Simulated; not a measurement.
# KClO4, a composed functional: a self-consistent calculation at fixed positions

Program: an electronic-structure code (development build), plane waves with its own PAW datasets. The cell is a known structure type with other elements put in, at an estimated volume. It was generated, and needn't be a real material.

## Input

Lengths are in Å, energies in eV and positions fractional. Keys for the starting density, mixing and convergence are left out.

```yaml
crystal:
  lattice:
    - [0.0, 3.893882, 3.893882]
    - [3.893882, 0.0, 3.893882]
    - [3.893882, 3.893882, 0.0]
  atoms:
    - { symbol: K, position: [0.5, 0.5, 0.5] }
    - { symbol: Cl, position: [0.0, 0.0, 0.0] }
    - { symbol: O, position: [0.127, 0.127, 0.127] }
    - { symbol: O, position: [0.619, 0.127, 0.127] }
    - { symbol: O, position: [0.127, 0.127, 0.619] }
    - { symbol: O, position: [0.127, 0.619, 0.127] }
kpoints:
  mp_grid: { grid: [2, 2, 2], shift: [0, 0, 0] }
magnetization:
  spin_polarized: false
scf:
  occupations: { method: cold, width: 0.1212 }
hamiltonian:
  pseudopotentials: { kind: paw }
  xc: { preset: r2scan0, exx: 0.171 }
total_charge: -1
basis:
  ecutwfc: 500
```

## Result

The hybrid ran on the mesh above. Its free energy and density were then corrected to a 4×4×4 mesh, by adding the change that an r2SCAN run showed between the two meshes.

- Free energy: -4884.6778 eV per cell, -814.1130 eV per atom (its zero depends on the PAW datasets)
- Valence electrons: 41
- k-points at the start of the run: 3
- Spin: not polarised

Electrons near each atom are the smooth valence density's integral over a sphere (radii in Å: K 1.40, Cl 1.28, O 0.95). The spheres may overlap, only waves up to 11 Å⁻¹ are summed, and the values aren't ionic charges.

| Atom | Electrons |
|---|---|
| K 1 | 7.79 |
| Cl 2 | 7.37 |
| O 3 | 5.60 |
| O 4 | 5.60 |
| O 5 | 5.60 |
| O 6 | 5.60 |

Long-wave Fourier components of the smooth valence density, as its integral over the cell times exp(-iG·r), in electrons:

| h k l | d, Å | Re | Im |
|---|---|---|---|
| 0 1 0 | 4.496 | 5.41 | -7.95 |
| 1 0 0 | 4.496 | 5.41 | -7.95 |
| 0 0 1 | 4.496 | 5.41 | -7.95 |
| 1 1 1 | 4.496 | 5.41 | 7.95 |
| 1 1 0 | 3.894 | 9.77 | 0.00 |
| 0 1 1 | 3.894 | 9.77 | 0.00 |
| 1 0 1 | 3.894 | 9.77 | 0.00 |
| 0 1 -1 | 2.753 | 7.13 | 0.00 |
| 1 0 -1 | 2.753 | 7.13 | 0.00 |
| 1 2 1 | 2.753 | 7.13 | 0.00 |
| 1 -1 0 | 2.753 | 7.13 | 0.00 |
| 2 1 1 | 2.753 | 7.13 | 0.00 |
| 1 1 2 | 2.753 | 7.13 | 0.00 |
| 0 2 1 | 2.348 | -7.07 | -5.16 |

This state isn't known to be the ground state.
